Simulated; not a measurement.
# W, PBE with spin-orbit coupling: a self-consistent calculation at fixed positions

Program: an electronic-structure code (development build), plane waves with its own PAW datasets. The cell matches entry 9011609 of the Crystallography Open Database, at 0.989 times its volume per atom.

## Input

Lengths are in Å, energies in eV and positions fractional. Keys for the starting density, mixing and convergence are left out.

```yaml
crystal:
  lattice:
    - [-1.57182011, 1.57182011, 1.57182011]
    - [1.57182011, -1.57182011, 1.57182011]
    - [1.57182011, 1.57182011, -1.57182011]
  atoms:
    - { symbol: W, position: [0.0, 0.0, 0.0], spin: 1, spin_axis: [0.57735, 0.57735, -0.57735] }
kpoints:
  mp_grid: { grid: [8, 8, 8], shift: [0.5, 0.5, 0.5] }
magnetization:
  noncollinear: true
  spin_orbit: true
scf:
  occupations: { method: cold, width: 0.2172 }
hamiltonian:
  pseudopotentials: { kind: paw_fr }
  xc: pbe
basis:
  ecutwfc: 420
```

## Result

- Free energy: -10409.4500 eV per cell, -10409.4500 eV per atom (its zero depends on the PAW datasets)
- Energy extrapolated to zero smearing: -10409.4475 eV per cell
- Valence electrons: 14
- k-points at the start of the run: 60
- Spin: spinor wavefunctions, with every site's spin moment under 0.01 μB

Electrons near each atom are the smooth valence density's integral over a sphere (radii in Å: W 1.40). The spheres may overlap, only waves up to 11 Å⁻¹ are summed, and the values aren't ionic charges.

| Atom | Electrons |
|---|---|
| W 1 | 12.74 |

Long-wave Fourier components of the smooth valence density, as its integral over the cell times exp(-iG·r), in electrons:

| h k l | d, Å | Re | Im |
|---|---|---|---|
| 0 0 1 | 2.223 | 4.72 | 0.00 |
| 0 1 0 | 2.223 | 4.72 | 0.00 |
| 0 1 -1 | 2.223 | 4.72 | 0.00 |
| 1 0 0 | 2.223 | 4.72 | 0.00 |
| 1 0 -1 | 2.223 | 4.72 | 0.00 |
| 1 -1 0 | 2.223 | 4.72 | 0.00 |
| 1 1 -1 | 1.572 | 2.09 | 0.00 |
| 1 -1 1 | 1.572 | 2.09 | 0.00 |
| 1 -1 -1 | 1.572 | 2.09 | 0.00 |
| 0 1 1 | 1.283 | 0.97 | 0.00 |
| 0 1 -2 | 1.283 | 0.97 | 0.00 |
| 0 2 -1 | 1.283 | 0.97 | 0.00 |
| 1 0 1 | 1.283 | 0.97 | 0.00 |
| 1 0 -2 | 1.283 | 0.97 | 0.00 |

This state isn't known to be the ground state.
